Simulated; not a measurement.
# Ba2AsNiGa6, r2SCAN: a self-consistent calculation at fixed positions

Program: an electronic-structure code (development build), plane waves with its own PAW datasets. The cell is a known structure type with other elements put in, at an estimated volume. It was generated, and needn't be a real material.

## Input

Lengths are in Å, energies in eV and positions fractional. Keys for the starting density, mixing and convergence are left out.

```yaml
crystal:
  lattice:
    - [0.0, 4.528781, 4.528781]
    - [4.528781, 0.0, 4.528781]
    - [4.528781, 4.528781, 0.0]
  atoms:
    - { symbol: Ba, position: [0.25, 0.25, 0.25] }
    - { symbol: Ba, position: [0.75, 0.75, 0.75] }
    - { symbol: As, position: [0.0, 0.0, 0.0] }
    - { symbol: Ni, position: [0.5, 0.5, 0.5] }
    - { symbol: Ga, position: [0.753, 0.247, 0.247] }
    - { symbol: Ga, position: [0.247, 0.753, 0.247] }
    - { symbol: Ga, position: [0.247, 0.753, 0.753] }
    - { symbol: Ga, position: [0.753, 0.247, 0.753] }
    - { symbol: Ga, position: [0.247, 0.247, 0.753] }
    - { symbol: Ga, position: [0.753, 0.753, 0.247] }
kpoints:
  mp_grid: { grid: [4, 4, 4], shift: [0.0, 0.0, 0.0] }
magnetization:
  spin_polarized: false
scf:
  occupations: { method: gaussian, width: 0.0796 }
  lower_state_search: "off"
hamiltonian:
  pseudopotentials: { kind: paw }
  xc: r2scan
basis:
  ecutwfc: 500
```

## Result

- Free energy: -45377.2855 eV per cell, -4537.7286 eV per atom (its zero depends on the PAW datasets)
- Energy extrapolated to zero smearing: -45377.2792 eV per cell
- Valence electrons: 131
- k-points at the start of the run: 8
- Spin: not polarised

Electrons near each atom are the smooth valence density's integral over a sphere (radii in Å: Ba 1.40, As 1.40, Ni 1.38, Ga 1.40). The spheres may overlap, only waves up to 11 Å⁻¹ are summed, and the values aren't ionic charges.

| Atom | Electrons |
|---|---|
| Ba 1 | 7.58 |
| Ba 2 | 7.58 |
| As 3 | 14.99 |
| Ni 4 | 18.14 |
| Ga 5 | 12.35 |
| Ga 6 | 12.35 |
| Ga 7 | 12.35 |
| Ga 8 | 12.35 |
| Ga 9 | 12.35 |
| Ga 10 | 12.35 |

Long-wave Fourier components of the smooth valence density, as its integral over the cell times exp(-iG·r), in electrons:

| h k l | d, Å | Re | Im |
|---|---|---|---|
| 0 0 1 | 5.229 | -2.15 | 0.00 |
| 0 1 0 | 5.229 | -2.15 | 0.00 |
| 1 0 0 | 5.229 | -2.15 | 0.00 |
| 1 1 1 | 5.229 | -2.15 | 0.00 |
| 0 1 1 | 4.529 | 37.9 | 0.00 |
| 1 0 1 | 4.529 | 37.9 | 0.00 |
| 1 1 0 | 4.529 | 37.9 | 0.00 |
| 0 1 -1 | 3.202 | 13.4 | 0.00 |
| 1 0 -1 | 3.202 | 13.4 | 0.00 |
| 1 1 2 | 3.202 | 13.4 | 0.00 |
| 1 2 1 | 3.202 | 13.4 | 0.00 |
| 1 -1 0 | 3.202 | 13.4 | 0.00 |
| 2 1 1 | 3.202 | 13.4 | 0.00 |
| 0 1 2 | 2.731 | -3.93 | 0.00 |

This state isn't known to be the ground state.
